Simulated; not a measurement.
# Sr4H4I4, PBE: a self-consistent calculation at fixed positions

Program: an electronic-structure code (development build), plane waves with its own PAW datasets. The cell is a slab in vacuum. It was generated, and needn't be a real material.

## Input

Lengths are in Å, energies in eV and positions fractional. Keys for the starting density, mixing and convergence are left out.

```yaml
crystal:
  lattice:
    - [8.558811, 0.0, 0.0]
    - [0.0081, 4.406176, 0.0]
    - [0.0, 0.0, 16.966736]
  atoms:
    - { symbol: Sr, position: [0.194637, 0.998556, 0.070601] }
    - { symbol: Sr, position: [0.208703, 0.007087, 0.321852] }
    - { symbol: Sr, position: [0.80696, 0.496971, 0.191482] }
    - { symbol: Sr, position: [0.815476, 0.517992, 0.454507] }
    - { symbol: H, position: [0.990834, 0.017548, 0.201717] }
    - { symbol: H, position: [0.998709, 0.982878, 0.452623] }
    - { symbol: H, position: [0.020261, 0.511712, 0.063908] }
    - { symbol: H, position: [0.998684, 0.485219, 0.330448] }
    - { symbol: I, position: [0.694434, 0.993498, 0.062439] }
    - { symbol: I, position: [0.69612, 0.001367, 0.328898] }
    - { symbol: I, position: [0.298928, 0.474686, 0.190885] }
    - { symbol: I, position: [0.290417, 0.483052, 0.454734] }
kpoints:
  mp_grid: { grid: [2, 4, 1], shift: [0.5, 0.5, 0.0] }
magnetization:
  spin_polarized: false
scf:
  occupations: { method: gaussian, width: 0.0218 }
  lower_state_search: "off"
hamiltonian:
  pseudopotentials: { kind: paw }
  xc: pbe
basis:
  ecutwfc: 420
```

## Result

- Free energy: -44301.9362 eV per cell, -3691.8280 eV per atom (its zero depends on the PAW datasets)
- Energy extrapolated to zero smearing: -44301.9362 eV per cell
- Valence electrons: 112
- k-points at the start of the run: 4
- Spin: not polarised

Electrons near each atom are the smooth valence density's integral over a sphere (radii in Å: Sr 1.40, H 0.66, I 1.40). The spheres may overlap, only waves up to 11 Å⁻¹ are summed, and the values aren't ionic charges.

| Atom | Electrons |
|---|---|
| Sr 1 | 7.96 |
| Sr 2 | 7.98 |
| Sr 3 | 7.97 |
| Sr 4 | 7.95 |
| H 5 | 0.60 |
| H 6 | 0.58 |
| H 7 | 0.59 |
| H 8 | 0.60 |
| I 9 | 15.12 |
| I 10 | 15.17 |
| I 11 | 15.21 |
| I 12 | 15.13 |

Long-wave Fourier components of the smooth valence density, as the integral over the cell of the density times exp(-iG·r), in electrons:

| h k l | d, Å | Re | Im |
|---|---|---|---|
| 0 0 1 | 16.967 | -4.02 | -68.5 |
| 1 0 0 | 8.559 | -3.45 | -1.12 |
| 0 0 2 | 8.483 | 5.39 | -0.97 |
| 1 0 1 | 7.642 | -1.84 | 10.3 |
| 1 0 -1 | 7.642 | -0.53 | 5.47 |
| 1 0 2 | 6.025 | -2.24 | 1.01 |
| 1 0 -2 | 6.025 | 3.08 | 1.01 |
| 0 0 3 | 5.656 | -5.15 | -26.1 |
| 1 0 3 | 4.718 | 1.39 | 21.1 |
| 1 0 -3 | 4.718 | -5.50 | 19.5 |
| 0 1 0 | 4.406 | 0.27 | -2.71 |
| 2 0 0 | 4.279 | -57.2 | -1.15 |
| 0 1 1 | 4.265 | 16.5 | -0.97 |
| 0 1 -1 | 4.265 | 21.4 | 2.06 |

This state isn't known to be the ground state.
